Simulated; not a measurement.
# Ba2P2Cu2, r2SCAN +U: a self-consistent calculation at fixed positions

Program: an electronic-structure code (development build), plane waves with its own PAW datasets. The cell is a known structure type with other elements put in, then strained and with its atoms displaced. It was generated, and needn't be a real material.

## Input

Lengths are in Å, energies in eV and positions fractional. Keys for the starting density, mixing and convergence are left out.

```yaml
crystal:
  lattice:
    - [2.168825, 3.736759, -0.004199]
    - [-2.247253, 3.78204, -0.060743]
    - [0.111027, -0.073621, 8.569311]
  atoms:
    - { symbol: Ba, position: [0.926476, 0.06009, 0.027398] }
    - { symbol: Ba, position: [0.958503, 0.02346, 0.538083] }
    - { symbol: P, position: [0.327118, 0.362709, 0.236103] }
    - { symbol: P, position: [0.610082, 0.704606, 0.721093] }
    - { symbol: Cu, position: [0.319008, 0.289534, 0.71032], spin: 1.0 }
    - { symbol: Cu, position: [0.723274, 0.696587, 0.257338], spin: 1.0 }
kpoints:
  mp_grid: { grid: [5, 5, 2], shift: [0.0, 0.0, 0.0] }
magnetization:
  spin_polarized: true
scf:
  occupations: { method: fermi_dirac, width: 0.0375 }
hamiltonian:
  pseudopotentials: { kind: paw }
  xc: r2scan
  hubbard:
    sites: [{ species: Cu, l: d, u_eff: 6.6 }]
    projectors: all-electron-ortho-atomic
basis:
  ecutwfc: 500
```

## Result

- Free energy: -26712.3735 eV per cell, -4452.0623 eV per atom (its zero depends on the PAW datasets)
- Energy extrapolated to zero smearing: -26712.3735 eV per cell
- Valence electrons: 68
- k-points at the start of the run: 26
- Spin: collinear, with every site's spin moment under 0.01 μB

Electrons near each atom are the smooth valence density's integral over a sphere (radii in Å: Ba 1.40, P 1.39, Cu 1.40). The spheres may overlap, only waves up to 11 Å⁻¹ are summed, and the values aren't ionic charges.

| Atom | Electrons |
|---|---|
| Ba 1 | 7.42 |
| Ba 2 | 7.51 |
| P 3 | 4.54 |
| P 4 | 4.62 |
| Cu 5 | 18.64 |
| Cu 6 | 18.55 |

Long-wave Fourier components of the smooth valence density, as the integral over the cell of the density times exp(-iG·r), in electrons:

| h k l | d, Å | Re | Im |
|---|---|---|---|
| 0 0 1 | 8.566 | -5.70 | -0.06 |
| 0 0 2 | 4.283 | -26.8 | -12.6 |
| 0 1 0 | 3.841 | -2.33 | -2.39 |
| 1 0 0 | 3.773 | -3.75 | 3.99 |
| 1 1 0 | 3.758 | -18.8 | 3.34 |
| 0 1 -1 | 3.546 | -24.0 | -1.28 |
| 1 0 1 | 3.470 | 27.0 | -1.06 |
| 0 1 1 | 3.465 | 25.8 | 4.12 |
| 1 1 -1 | 3.463 | 16.2 | -3.66 |
| 1 0 -1 | 3.436 | -23.6 | 7.16 |
| 1 1 1 | 3.421 | -8.79 | 0.56 |
| 0 1 -2 | 2.904 | 23.2 | -2.25 |
| 0 0 3 | 2.855 | 12.4 | 4.39 |
| 1 0 2 | 2.850 | 8.25 | 0.78 |

This state isn't known to be the ground state.
